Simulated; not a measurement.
# Cd2Hg2P3, BLYP: a self-consistent calculation at fixed positions

Program: an electronic-structure code (development build), plane waves with its own PAW datasets. The cell is a crystal's, with a point defect. It was generated, and needn't be a real material.

## Input

Lengths are in Å, energies in eV and positions fractional. Keys for the starting density, mixing and convergence are left out.

```yaml
crystal:
  lattice:
    - [2.916379, 5.412798, 0.45479]
    - [3.197628, -1.965395, 0.027745]
    - [-3.187152, -2.092335, -6.898571]
  atoms:
    - { symbol: Cd, position: [0.008649, 0.957034, 0.030348] }
    - { symbol: Cd, position: [0.514165, 0.522182, 0.017024] }
    - { symbol: Hg, position: [0.505651, 0.998568, 0.504639] }
    - { symbol: Hg, position: [0.96128, 0.499598, 0.501579] }
    - { symbol: P, position: [0.28324, 0.537427, 0.216844] }
    - { symbol: P, position: [0.721402, 0.007955, 0.177668] }
    - { symbol: P, position: [0.701969, 0.411531, 0.792853] }
kpoints:
  mp_grid: { grid: [4, 5, 3], shift: [0.5, 0.0, 0.5] }
magnetization:
  spin_polarized: false
scf:
  occupations: { method: gaussian, width: 0.0596 }
  lower_state_search: "off"
hamiltonian:
  pseudopotentials: { kind: paw }
  xc: blyp
basis:
  ecutwfc: 420
```

## Result

- Free energy: -46493.3366 eV per cell, -6641.9052 eV per atom (its zero depends on the PAW datasets)
- Energy extrapolated to zero smearing: -46493.3334 eV per cell
- Valence electrons: 95
- k-points at the start of the run: 30
- Spin: not polarised

Electrons near each atom are the smooth valence density's integral over a sphere (radii in Å: Cd 1.40, Hg 1.40, P 1.39). The spheres may overlap, only waves up to 11 Å⁻¹ are summed, and the values aren't ionic charges.

| Atom | Electrons |
|---|---|
| Cd 1 | 19.08 |
| Cd 2 | 19.38 |
| Hg 3 | 18.98 |
| Hg 4 | 18.57 |
| P 5 | 4.84 |
| P 6 | 5.45 |
| P 7 | 4.89 |

Long-wave Fourier components of the smooth valence density, as its integral over the cell times exp(-iG·r), in electrons:

| h k l | d, Å | Re | Im |
|---|---|---|---|
| 0 0 1 | 6.611 | 3.76 | -8.40 |
| 1 0 -1 | 5.840 | 3.41 | -0.79 |
| 1 0 0 | 5.283 | -2.84 | 8.78 |
| 1 0 -2 | 3.819 | 0.73 | 4.92 |
| 0 1 -1 | 3.608 | -3.15 | 8.43 |
| 0 1 0 | 3.603 | -2.47 | 5.35 |
| 1 0 1 | 3.369 | -2.56 | -3.40 |
| 0 0 2 | 3.305 | 48.8 | -11.0 |
| 1 -1 0 | 3.276 | 0.17 | -4.25 |
| 1 1 -1 | 3.116 | 47.4 | 7.10 |
| 2 0 -1 | 3.051 | 0.62 | -7.58 |
| 1 -1 -1 | 3.019 | 46.0 | 4.04 |
| 2 0 -2 | 2.920 | 52.1 | 9.14 |
| 1 1 -2 | 2.897 | -3.99 | 1.60 |

This state isn't known to be the ground state.
